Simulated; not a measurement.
# Ba3V2O8, PBE: a self-consistent calculation at fixed positions

Program: an electronic-structure code (development build), plane waves with its own PAW datasets. The cell matches entry 9017482 of the Crystallography Open Database, at 1.000 times its volume per atom.

## Input

Lengths are in Å, energies in eV and positions fractional. Keys for the starting density, mixing and convergence are left out.

```yaml
crystal:
  lattice:
    - [2.89055, 1.66886, 7.0962]
    - [-2.89055, 1.66886, 7.0962]
    - [0.0, -3.33772, 7.0962]
  atoms:
    - { symbol: Ba, position: [0.0, 0.0, 0.0] }
    - { symbol: Ba, position: [0.7948, 0.7948, 0.7948] }
    - { symbol: Ba, position: [0.2052, 0.2052, 0.2052] }
    - { symbol: V, position: [0.5927, 0.5927, 0.5927] }
    - { symbol: V, position: [0.4073, 0.4073, 0.4073] }
    - { symbol: O, position: [0.6682, 0.6682, 0.6682] }
    - { symbol: O, position: [0.3318, 0.3318, 0.3318] }
    - { symbol: O, position: [0.723, 0.2536, 0.723] }
    - { symbol: O, position: [0.723, 0.723, 0.2536] }
    - { symbol: O, position: [0.2536, 0.723, 0.723] }
    - { symbol: O, position: [0.277, 0.7464, 0.277] }
    - { symbol: O, position: [0.7464, 0.277, 0.277] }
    - { symbol: O, position: [0.277, 0.277, 0.7464] }
kpoints:
  mp_grid: { grid: [4, 4, 4], shift: [0.5, 0.5, 0.5] }
magnetization:
  spin_polarized: false
scf:
  occupations: { method: fermi_dirac }
  lower_state_search: "off"
hamiltonian:
  pseudopotentials: { kind: paw }
  xc: pbe
basis:
  ecutwfc: 420
```

## Result

- Free energy: -28229.8368 eV per cell, -2171.5259 eV per atom (its zero depends on the PAW datasets)
- Energy extrapolated to zero smearing: -28229.8368 eV per cell
- Valence electrons: 104
- k-points at the start of the run: 10
- Spin: not polarised

Electrons near each atom are the smooth valence density's integral over a sphere (radii in Å: Ba 1.40, V 1.40, O 0.95). The spheres may overlap, only waves up to 11 Å⁻¹ are summed, and the values aren't ionic charges.

| Atom | Electrons |
|---|---|
| Ba 1 | 7.35 |
| Ba 2 | 7.36 |
| Ba 3 | 7.36 |
| V 4 | 15.90 |
| V 5 | 15.90 |
| O 6 | 5.79 |
| O 7 | 5.79 |
| O 8 | 5.76 |
| O 9 | 5.76 |
| O 10 | 5.76 |
| O 11 | 5.76 |
| O 12 | 5.76 |
| O 13 | 5.76 |

Long-wave Fourier components of the smooth valence density, as its integral over the cell times exp(-iG·r), in electrons:

| h k l | d, Å | Re | Im |
|---|---|---|---|
| 1 1 1 | 7.096 | 0.93 | 0.00 |
| 0 0 1 | 4.874 | -17.1 | 0.00 |
| 1 0 0 | 4.874 | -17.1 | 0.00 |
| 0 1 0 | 4.874 | -17.1 | 0.00 |
| 0 1 1 | 4.530 | 9.67 | 0.00 |
| 1 0 1 | 4.530 | 9.67 | 0.00 |
| 1 1 0 | 4.530 | 9.67 | 0.00 |
| 1 1 2 | 3.647 | -16.9 | 0.00 |
| 2 1 1 | 3.647 | -16.9 | 0.00 |
| 1 2 1 | 3.647 | -16.9 | 0.00 |
| 2 2 2 | 3.548 | -25.7 | 0.00 |
| 2 1 2 | 3.243 | 20.6 | 0.00 |
| 1 2 2 | 3.243 | 20.6 | 0.00 |
| 2 2 1 | 3.243 | 20.6 | 0.00 |

This state isn't known to be the ground state.
